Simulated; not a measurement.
# Tl2Au2P2Se6, PBE with spin-orbit coupling: a self-consistent calculation at fixed positions

Program: an electronic-structure code (development build), plane waves with its own PAW datasets. The cell is strained, with displaced atoms. It was generated, and needn't be a real material.

## Input

Lengths are in Å, energies in eV and positions fractional. Keys for the starting density, mixing and convergence are left out.

```yaml
crystal:
  lattice:
    - [6.20627, 3.447398, 0.114198]
    - [6.180839, -3.403969, 0.225789]
    - [-2.172465, -3.32055, -7.178052]
  atoms:
    - { symbol: Tl, position: [0.047999, 0.277821, 0.75627] }
    - { symbol: Tl, position: [0.935743, 0.719824, 0.254089] }
    - { symbol: Au, position: [0.231978, 0.77912, 0.994446] }
    - { symbol: Au, position: [0.777599, 0.241471, 0.018321] }
    - { symbol: P, position: [0.351511, 0.019365, 0.358081] }
    - { symbol: P, position: [0.673074, 0.958978, 0.642914] }
    - { symbol: Se, position: [0.410826, 0.214401, 0.152125] }
    - { symbol: Se, position: [0.616146, 0.749323, 0.874251] }
    - { symbol: Se, position: [0.98714, 0.817497, 0.652099] }
    - { symbol: Se, position: [0.527612, 0.675385, 0.308737] }
    - { symbol: Se, position: [0.021617, 0.16918, 0.334072] }
    - { symbol: Se, position: [0.454238, 0.321805, 0.670249] }
kpoints:
  mp_grid: { grid: [4, 3, 3], shift: [0.0, 0.0, 0.0] }
magnetization:
  noncollinear: true
  spin_orbit: true
scf:
  occupations: { method: fermi_dirac }
hamiltonian:
  pseudopotentials: { kind: paw_fr }
  xc: pbe
basis:
  ecutwfc: 420
```

## Result

- Free energy: -83657.9020 eV per cell, -6971.4918 eV per atom (its zero depends on the PAW datasets)
- Energy extrapolated to zero smearing: -83657.8810 eV per cell
- Valence electrons: 170
- k-points at the start of the run: 19
- Spin: spinor wavefunctions, with every site's spin moment under 0.01 μB

Electrons near each atom are the smooth valence density's integral over a sphere (radii in Å: Tl 1.40, Au 1.40, P 1.39, Se 1.40). The spheres may overlap, only waves up to 11 Å⁻¹ are summed, and the values aren't ionic charges.

| Atom | Electrons |
|---|---|
| Tl 1 | 11.16 |
| Tl 2 | 11.20 |
| Au 3 | 17.88 |
| Au 4 | 17.87 |
| P 5 | 5.44 |
| P 6 | 5.43 |
| Se 7 | 14.84 |
| Se 8 | 14.78 |
| Se 9 | 15.54 |
| Se 10 | 15.27 |
| Se 11 | 15.64 |
| Se 12 | 15.04 |

Long-wave Fourier components of the smooth valence density, as its integral over the cell times exp(-iG·r), in electrons:

| h k l | d, Å | Re | Im |
|---|---|---|---|
| 0 0 1 | 7.169 | 20.1 | -4.49 |
| 1 1 0 | 5.886 | 13.7 | -3.71 |
| 0 1 0 | 5.827 | 10.5 | 0.98 |
| 1 0 -1 | 5.779 | -5.91 | -0.23 |
| 1 1 -1 | 5.463 | 32.1 | -7.09 |
| 1 0 0 | 5.268 | -1.52 | 0.71 |
| 0 1 1 | 5.119 | -2.65 | -1.82 |
| 0 1 -1 | 4.095 | 3.25 | 4.05 |
| 1 0 -2 | 3.992 | 5.38 | -0.21 |
| 1 1 1 | 3.980 | -3.65 | -8.27 |
| 1 1 -2 | 3.602 | -27.3 | 0.97 |
| 0 0 2 | 3.584 | -20.2 | -3.27 |
| 2 1 -1 | 3.547 | 2.72 | -3.07 |
| 1 2 0 | 3.522 | 4.24 | 1.28 |

This state isn't known to be the ground state.
